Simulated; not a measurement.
# Li2BTeO6, PBE: a self-consistent calculation at fixed positions

Program: an electronic-structure code (development build), plane waves with its own PAW datasets. The cell is a known structure type with other elements put in, then strained and with its atoms displaced. It was generated, and needn't be a real material.

## Input

Lengths are in Å, energies in eV and positions fractional. Keys for the starting density, mixing and convergence are left out.

```yaml
crystal:
  lattice:
    - [4.888373, -0.101695, 0.006884]
    - [-2.532257, 4.455569, 0.055527]
    - [-2.4674, 1.579856, 4.540724]
  atoms:
    - { symbol: Li, position: [0.279325, 0.72975, 0.883322] }
    - { symbol: Li, position: [0.730958, 0.231003, 0.2643] }
    - { symbol: B, position: [0.002639, 0.026652, 0.960417] }
    - { symbol: Te, position: [0.503934, 0.490135, 0.502695] }
    - { symbol: O, position: [0.119176, 0.298128, 0.220127] }
    - { symbol: O, position: [0.71994, 0.624127, 0.234259] }
    - { symbol: O, position: [0.364164, 0.85571, 0.24993] }
    - { symbol: O, position: [0.2526, 0.393265, 0.737377] }
    - { symbol: O, position: [0.600388, 0.112642, 0.708929] }
    - { symbol: O, position: [0.905498, 0.76879, 0.726953] }
kpoints:
  mp_grid: { grid: [5, 4, 4], shift: [0.5, 0.5, 0.5] }
magnetization:
  spin_polarized: false
scf:
  occupations: { method: fermi_dirac, width: 0.0132 }
  lower_state_search: "off"
hamiltonian:
  pseudopotentials: { kind: paw }
  xc: pbe
basis:
  ecutwfc: 420
```

## Result

- Free energy: -10943.4012 eV per cell, -1094.3401 eV per atom (its zero depends on the PAW datasets)
- Energy extrapolated to zero smearing: -10943.3975 eV per cell
- Valence electrons: 61
- k-points at the start of the run: 40
- Spin: not polarised

Electrons near each atom are the smooth valence density's integral over a sphere (radii in Å: Li 1.40, B 1.15, Te 1.40, O 0.95). The spheres may overlap, only waves up to 11 Å⁻¹ are summed, and the values aren't ionic charges.

| Atom | Electrons |
|---|---|
| Li 1 | 4.30 |
| Li 2 | 3.76 |
| B 3 | 2.09 |
| Te 4 | 15.45 |
| O 5 | 5.65 |
| O 6 | 5.71 |
| O 7 | 5.66 |
| O 8 | 5.71 |
| O 9 | 5.71 |
| O 10 | 5.64 |

Long-wave Fourier components of the smooth valence density, as its integral over the cell times exp(-iG·r), in electrons:

| h k l | d, Å | Re | Im |
|---|---|---|---|
| 0 0 1 | 4.523 | -9.72 | -0.26 |
| 0 1 0 | 4.153 | -11.3 | 0.42 |
| 1 -1 -1 | 4.152 | -11.4 | 0.96 |
| 1 0 0 | 4.030 | -10.8 | -1.32 |
| 0 1 1 | 3.738 | 11.0 | 4.01 |
| 1 -1 0 | 3.644 | 10.4 | 1.54 |
| 1 0 -1 | 3.546 | 11.7 | -3.72 |
| 1 -1 -2 | 2.688 | 8.25 | 0.54 |
| 1 0 1 | 2.660 | 10.1 | -1.76 |
| 0 1 -1 | 2.652 | 7.09 | 0.15 |
| 1 -2 -1 | 2.562 | 2.65 | 0.13 |
| 1 1 0 | 2.471 | 1.92 | 1.82 |
| 2 -1 -1 | 2.443 | -2.31 | -0.46 |
| 0 1 2 | 2.338 | -8.25 | 0.17 |

This state isn't known to be the ground state.
